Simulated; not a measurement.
# O6RuBa2Mo, r2SCAN: a self-consistent calculation at fixed positions

Program: an electronic-structure code (development build), plane waves with its own PAW datasets. The cell is a known structure type with other elements put in, then strained and with its atoms displaced. It was generated, and needn't be a real material.

## Input

Lengths are in Å, energies in eV and positions fractional. Keys for the starting density, mixing and convergence are left out.

```yaml
crystal:
  lattice:
    - [-0.069756, 3.944657, 3.970034]
    - [3.923201, -0.086124, 3.986402]
    - [3.919023, 3.956847, -0.081946]
  atoms:
    - { symbol: O, position: [0.759408, 0.247192, 0.24872] }
    - { symbol: O, position: [0.240957, 0.757895, 0.258362] }
    - { symbol: O, position: [0.257375, 0.729874, 0.754535] }
    - { symbol: O, position: [0.76286, 0.235456, 0.746022] }
    - { symbol: O, position: [0.24052, 0.254029, 0.752536] }
    - { symbol: O, position: [0.759647, 0.751251, 0.247653] }
    - { symbol: Ru, position: [0.50221, 0.490351, 0.509194] }
    - { symbol: Ba, position: [0.256142, 0.255803, 0.242206] }
    - { symbol: Ba, position: [0.744226, 0.762704, 0.74815] }
    - { symbol: Mo, position: [0.001061, 0.998659, 0.028775] }
kpoints:
  mp_grid: { grid: [4, 4, 4], shift: [0.0, 0.5, 0.5] }
magnetization:
  spin_polarized: false
scf:
  occupations: { method: fermi_dirac }
  lower_state_search: "off"
hamiltonian:
  pseudopotentials: { kind: paw }
  xc: r2scan
basis:
  ecutwfc: 500
```

## Result

- Free energy: -26206.5865 eV per cell, -2620.6587 eV per atom (its zero depends on the PAW datasets)
- Energy extrapolated to zero smearing: -26206.5607 eV per cell
- Valence electrons: 86
- k-points at the start of the run: 32
- Spin: not polarised

Electrons near each atom are the smooth valence density's integral over a sphere (radii in Å: O 0.95, Ru 1.40, Ba 1.40, Mo 1.40). The spheres may overlap, only waves up to 11 Å⁻¹ are summed, and the values aren't ionic charges.

| Atom | Electrons |
|---|---|
| O 1 | 5.83 |
| O 2 | 5.80 |
| O 3 | 5.77 |
| O 4 | 5.75 |
| O 5 | 5.77 |
| O 6 | 5.76 |
| Ru 7 | 15.77 |
| Ba 8 | 7.45 |
| Ba 9 | 7.45 |
| Mo 10 | 13.43 |

Long-wave Fourier components of the smooth valence density, as its integral over the cell times exp(-iG·r), in electrons:

| h k l | d, Å | Re | Im |
|---|---|---|---|
| 0 1 0 | 4.647 | -1.83 | -0.70 |
| 0 0 1 | 4.640 | -2.17 | -1.02 |
| 1 0 0 | 4.623 | -1.19 | 0.09 |
| 1 1 1 | 4.515 | -2.89 | -1.58 |
| 1 1 0 | 4.018 | 21.0 | 1.67 |
| 1 0 1 | 3.992 | 20.8 | -3.32 |
| 0 1 1 | 3.955 | 20.8 | -2.03 |
| 0 1 -1 | 2.868 | 13.6 | 2.46 |
| 1 0 -1 | 2.843 | 13.5 | 1.84 |
| 1 -1 0 | 2.837 | 13.7 | 1.08 |
| 2 1 1 | 2.798 | 13.1 | -1.77 |
| 1 2 1 | 2.795 | 13.1 | -1.53 |
| 1 1 2 | 2.784 | 12.7 | -3.06 |
| 1 1 -1 | 2.442 | -2.24 | 0.32 |

This state isn't known to be the ground state.
